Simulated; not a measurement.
# Nb3AlH4, PBE: a self-consistent calculation at fixed positions

Program: an electronic-structure code (development build), plane waves with its own PAW datasets. The cell is a known structure type with other elements put in, at an estimated volume. It was generated, and needn't be a real material.

## Input

Lengths are in Å, energies in eV and positions fractional. Keys for the starting density, mixing and convergence are left out.

```yaml
crystal:
  lattice:
    - [3.144855, 0.0, 0.0]
    - [0.0, 3.168476, 0.0]
    - [0.0, 0.0, 8.569613]
  atoms:
    - { symbol: Nb, position: [0.5, 0.0, 0.0] }
    - { symbol: Nb, position: [0.0, 0.0, 0.29923] }
    - { symbol: Nb, position: [0.0, 0.0, 0.70077] }
    - { symbol: Al, position: [0.5, 0.5, 0.5] }
    - { symbol: H, position: [0.0, 0.5, 0.1077] }
    - { symbol: H, position: [0.0, 0.5, 0.8923] }
    - { symbol: H, position: [0.5, 0.5, 0.2214] }
    - { symbol: H, position: [0.5, 0.5, 0.7786] }
kpoints:
  mp_grid: { grid: [6, 6, 2], shift: [0.5, 0.5, 0.0] }
magnetization:
  spin_polarized: false
scf:
  occupations: { method: fermi_dirac, width: 0.1445 }
  lower_state_search: "off"
hamiltonian:
  pseudopotentials: { kind: paw }
  xc: pbe
basis:
  ecutwfc: 420
```

## Result

- Free energy: -14255.5016 eV per cell, -1781.9377 eV per atom (its zero depends on the PAW datasets)
- Energy extrapolated to zero smearing: -14255.2949 eV per cell
- Valence electrons: 46
- k-points at the start of the run: 18
- Spin: not polarised

Electrons near each atom are the smooth valence density's integral over a sphere (radii in Å: Nb 1.40, Al 1.40, H 0.66). The spheres may overlap, only waves up to 11 Å⁻¹ are summed, and the values aren't ionic charges.

| Atom | Electrons |
|---|---|
| Nb 1 | 11.24 |
| Nb 2 | 11.35 |
| Nb 3 | 11.35 |
| Al 4 | 2.36 |
| H 5 | 0.59 |
| H 6 | 0.59 |
| H 7 | 0.58 |
| H 8 | 0.58 |

Long-wave Fourier components of the smooth valence density, as its integral over the cell times exp(-iG·r), in electrons:

| h k l | d, Å | Re | Im |
|---|---|---|---|
| 0 0 1 | 8.570 | 3.93 | 0.00 |
| 0 0 2 | 4.285 | -5.57 | 0.00 |
| 0 1 0 | 3.168 | 18.4 | 0.00 |
| 1 0 0 | 3.145 | 6.52 | 0.00 |
| 0 1 1 | 2.972 | 1.95 | 0.00 |
| 0 1 -1 | 2.972 | 1.95 | 0.00 |
| 1 0 1 | 2.952 | -9.43 | 0.00 |
| 1 0 -1 | 2.952 | -9.43 | 0.00 |
| 0 0 3 | 2.857 | 15.0 | 0.00 |
| 0 1 2 | 2.548 | -2.90 | 0.00 |
| 0 1 -2 | 2.548 | -2.90 | 0.00 |
| 1 0 2 | 2.535 | -13.3 | 0.00 |
| 1 0 -2 | 2.535 | -13.3 | 0.00 |
| 1 1 0 | 2.232 | 4.37 | 0.00 |

This state isn't known to be the ground state.
